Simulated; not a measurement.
# Gd2Ni10, PBE +U: a self-consistent calculation at fixed positions

Program: an electronic-structure code (development build), plane waves with its own PAW datasets. The cell matches entry 1522365 of the Crystallography Open Database, at 0.988 times its volume per atom.

## Input

Lengths are in Å, energies in eV and positions fractional. Keys for the starting density, mixing and convergence are left out.

```yaml
crystal:
  lattice:
    - [4.87987767, 0.0, 3.95369681]
    - [-2.43993884, 4.22609357, 0.0]
    - [4.87987767, 0.0, -3.95369681]
  atoms:
    - { symbol: Gd, position: [0.0, 0.0, 0.0], spin: 7.0 }
    - { symbol: Gd, position: [0.5, 0.0, 0.5], spin: 7.0 }
    - { symbol: Ni, position: [0.0, 0.0, 0.5], spin: 2.0 }
    - { symbol: Ni, position: [0.5, 0.0, 0.0], spin: 2.0 }
    - { symbol: Ni, position: [0.0, 0.5, 0.5], spin: 2.0 }
    - { symbol: Ni, position: [0.5, 0.5, 0.0], spin: 2.0 }
    - { symbol: Ni, position: [0.25, 0.5, 0.75], spin: 2.0 }
    - { symbol: Ni, position: [0.75, 0.5, 0.25], spin: 2.0 }
    - { symbol: Ni, position: [0.16665, 0.6667, 0.16665], spin: 2.0 }
    - { symbol: Ni, position: [0.66665, 0.6667, 0.66665], spin: 2.0 }
    - { symbol: Ni, position: [0.3333, 0.3333, 0.3333], spin: 2.0 }
    - { symbol: Ni, position: [0.8333, 0.3333, 0.8333], spin: 2.0 }
kpoints:
  mp_grid: { grid: [3, 4, 3], shift: [0.0, 0.0, 0.0] }
magnetization:
  spin_polarized: true
scf:
  occupations: { method: fermi_dirac, width: 0.0264 }
  lower_state_search: full
hamiltonian:
  pseudopotentials: { kind: paw }
  xc: pbe
  hubbard:
    projectors: all-electron-ortho-atomic
    sites:
      - { species: Gd, l: f, u_eff: 5.55 }
      - { species: Ni, l: d, u_eff: 6.83 }
basis:
  ecutwfc: 420
```

## Result

- Free energy: -77037.9113 eV per cell, -6419.8259 eV per atom (its zero depends on the PAW datasets)
- Energy extrapolated to zero smearing: -77037.9034 eV per cell
- Valence electrons: 216
- k-points at the start of the run: 19 (the crystal's symmetry wasn't imposed)
- Spin: collinear

Electrons near each atom are the smooth valence density's integral over a sphere (radii in Å: Gd 1.40, Ni 1.38). The spheres may overlap, only waves up to 11 Å⁻¹ are summed, and the values aren't ionic charges. The spin moments are the program's own, from other spheres that don't overlap.

| Atom | Electrons | Spin moment, μB |
|---|---|---|
| Gd 1 | 15.83 | 7.20 |
| Gd 2 | 15.83 | 7.20 |
| Ni 3 | 17.91 | -0.91 |
| Ni 4 | 17.91 | -0.93 |
| Ni 5 | 17.91 | -0.92 |
| Ni 6 | 17.91 | -0.90 |
| Ni 7 | 17.95 | -0.91 |
| Ni 8 | 17.95 | -0.91 |
| Ni 9 | 17.93 | -0.91 |
| Ni 10 | 17.93 | -0.91 |
| Ni 11 | 17.93 | -0.91 |
| Ni 12 | 17.93 | -0.91 |

Long-wave Fourier components of the smooth valence density, as its integral over the cell times exp(-iG·r), in electrons:

| h k l | d, Å | Re | Im |
|---|---|---|---|
| 1 -1 1 | 4.226 | -35.6 | -0.01 |
| 1 0 1 | 4.226 | -35.6 | -0.01 |
| 0 1 0 | 4.226 | -35.6 | 0.00 |
| 0 1 -1 | 4.153 | 0.04 | 0.00 |
| 1 -1 0 | 4.153 | -0.04 | 0.00 |
| 1 0 -1 | 3.954 | -4.82 | 0.00 |
| 1 -1 2 | 2.962 | -0.04 | 0.00 |
| 2 -1 1 | 2.962 | 0.04 | 0.00 |
| 0 1 1 | 2.962 | 0.04 | 0.00 |
| 1 1 0 | 2.962 | -0.04 | 0.00 |
| 0 1 -2 | 2.887 | 20.1 | 0.01 |
| 2 -1 0 | 2.887 | 20.1 | -0.01 |
| 0 0 2 | 2.887 | 20.0 | -0.01 |
| 2 0 0 | 2.887 | 20.0 | -0.01 |

This state isn't known to be the ground state.
